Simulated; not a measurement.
# ErN, PBE +U with spin-orbit coupling: a self-consistent calculation at fixed positions

Program: an electronic-structure code (development build), plane waves with its own PAW datasets. The cell is a known structure type with other elements put in, at an estimated volume. It was generated, and needn't be a real material.

## Input

Lengths are in Å, energies in eV and positions fractional. Keys for the starting density, mixing and convergence are left out.

```yaml
crystal:
  lattice:
    - [0.0, 2.41598321, 2.41598321]
    - [2.41598321, 0.0, 2.41598321]
    - [2.41598321, 2.41598321, 0.0]
  atoms:
    - { symbol: Er, position: [0.0, 0.0, 0.0] }
    - { symbol: "N", position: [0.5, 0.5, 0.5] }
kpoints:
  mp_grid: { grid: [6, 6, 6], shift: [0.0, 0.0, 0.0] }
magnetization:
  noncollinear: true
  spin_orbit: true
scf:
  occupations: { method: fermi_dirac, width: 0.0242 }
hamiltonian:
  pseudopotentials: { kind: paw_fr }
  xc: pbe
  hubbard:
    projectors: all-electron-ortho-atomic
    sites: [{ species: Er, l: f, u_eff: 5.68 }]
basis:
  ecutwfc: 420
```

## Result

- Free energy: -12485.2918 eV per cell, -6242.6459 eV per atom (its zero depends on the PAW datasets)
- Energy extrapolated to zero smearing: -12485.2894 eV per cell
- Valence electrons: 27
- k-points at the start of the run: 112 (the crystal's symmetry wasn't imposed)
- Spin: spinor wavefunctions, with every site's spin moment under 0.01 μB

Electrons near each atom are the smooth valence density's integral over a sphere (radii in Å: Er 1.40, N 1.02). The spheres may overlap, only waves up to 11 Å⁻¹ are summed, and the values aren't ionic charges.

| Atom | Electrons |
|---|---|
| Er 1 | 20.18 |
| N 2 | 4.80 |

Eigenvalues of the Hubbard occupation matrices (spin and orbital together):

- Er 1 4f: 0.01 0.01 0.74 0.74 0.99 0.99 0.99 0.99 0.99 0.99 1.00 1.00 1.00 1.00

Long-wave Fourier components of the smooth valence density, as its integral over the cell times exp(-iG·r), in electrons:

| h k l | d, Å | Re | Im |
|---|---|---|---|
| 0 0 1 | 2.790 | 10.6 | 0.00 |
| 0 1 0 | 2.790 | 10.6 | 0.00 |
| 1 0 0 | 2.790 | 10.6 | 0.00 |
| 1 1 1 | 2.790 | 10.6 | 0.00 |
| 0 1 1 | 2.416 | 15.2 | 0.00 |
| 1 0 1 | 2.416 | 15.2 | 0.00 |
| 1 1 0 | 2.416 | 15.2 | 0.00 |
| 0 1 -1 | 1.708 | 9.69 | 0.00 |
| 1 0 -1 | 1.708 | 9.69 | 0.00 |
| 1 1 2 | 1.708 | 9.69 | 0.00 |
| 1 2 1 | 1.708 | 9.69 | 0.00 |
| 1 -1 0 | 1.708 | 9.69 | 0.00 |
| 2 1 1 | 1.708 | 9.69 | 0.00 |
| 0 1 2 | 1.457 | 5.39 | 0.00 |

A later search on this cell and these settings reached a state 1360 meV per atom lower, so the state above isn't the ground state. An open f shell has many self-consistent states, and a run often ends in a higher one.
